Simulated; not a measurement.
# Cu2MoGe2, a composed functional: a self-consistent calculation at fixed positions

Program: an electronic-structure code (development build), plane waves with its own PAW datasets. The cell is a known structure type with other elements put in, then strained and with its atoms displaced. It was generated, and needn't be a real material.

## Input

Lengths are in Å, energies in eV and positions fractional. Keys for the starting density, mixing and convergence are left out.

```yaml
crystal:
  lattice:
    - [-0.096211, 3.91495, 0.070604]
    - [4.061333, -0.096211, -0.051713]
    - [2.049467, 1.818023, -4.950316]
  atoms:
    - { symbol: Cu, position: [0.3382, 0.387173, 0.207534], spin: 1.0 }
    - { symbol: Cu, position: [0.57508, 0.565487, 0.762872], spin: 1.0 }
    - { symbol: Mo, position: [0.992923, 0.005053, 0.953529], spin: -2.0 }
    - { symbol: Ge, position: [0.693259, 0.162541, 0.574983], spin: 0.0 }
    - { symbol: Ge, position: [0.207194, 0.686057, 0.522833], spin: 0.0 }
kpoints:
  mp_grid: { grid: [5, 5, 4], shift: [0, 0, 0] }
magnetization:
  spin_polarized: true
scf:
  occupations: { method: fermi_dirac, width: 0.0233 }
hamiltonian:
  pseudopotentials: { kind: paw }
  xc:
    exchange: pbe
    correlation: pbe
    exx: { coeff: 0.195, omega: 0.284 }
basis:
  ecutwfc: 420
```

## Result

- Free energy: -26793.9788 eV per cell, -5358.7958 eV per atom (its zero depends on the PAW datasets)
- Energy extrapolated to zero smearing: -26793.9771 eV per cell
- Valence electrons: 80
- k-points at the start of the run: 51
- Spin: collinear
- Total spin moment of the cell: about -2.3 μB

Electrons near each atom are the smooth valence density's integral over a sphere (radii in Å: Cu 1.40, Mo 1.40, Ge 1.40). The spheres may overlap, only waves up to 11 Å⁻¹ are summed, and the values aren't ionic charges. The spin moments are the program's own, from other spheres that don't overlap.

| Atom | Electrons | Spin moment, μB |
|---|---|---|
| Cu 1 | 18.67 | 0.02 |
| Cu 2 | 19.34 | 0.01 |
| Mo 3 | 12.35 | -1.96 |
| Ge 4 | 13.25 | 0.02 |
| Ge 5 | 13.14 | 0.02 |

Long-wave Fourier components of the smooth valence density, as its integral over the cell times exp(-iG·r), in electrons:

| h k l | d, Å | Re | Im |
|---|---|---|---|
| 0 0 1 | 4.956 | -5.98 | 10.9 |
| 0 1 1 | 3.788 | -9.75 | -2.34 |
| 0 1 0 | 3.722 | -15.9 | -3.61 |
| 1 0 0 | 3.682 | -14.1 | -6.16 |
| 1 0 1 | 3.594 | -17.3 | -5.93 |
| 1 -1 0 | 2.885 | 16.7 | 7.15 |
| 1 1 1 | 2.751 | 14.6 | 7.29 |
| 0 1 2 | 2.594 | 16.9 | 9.60 |
| 1 0 -1 | 2.569 | 23.5 | 3.02 |
| 1 -1 -1 | 2.542 | 23.0 | 1.05 |
| 0 1 -1 | 2.531 | 13.1 | -4.47 |
| 1 0 2 | 2.481 | 20.4 | 7.66 |
| 0 0 2 | 2.478 | -6.18 | -10.5 |
| 1 -1 1 | 2.447 | 29.3 | -3.35 |

This state isn't known to be the ground state.
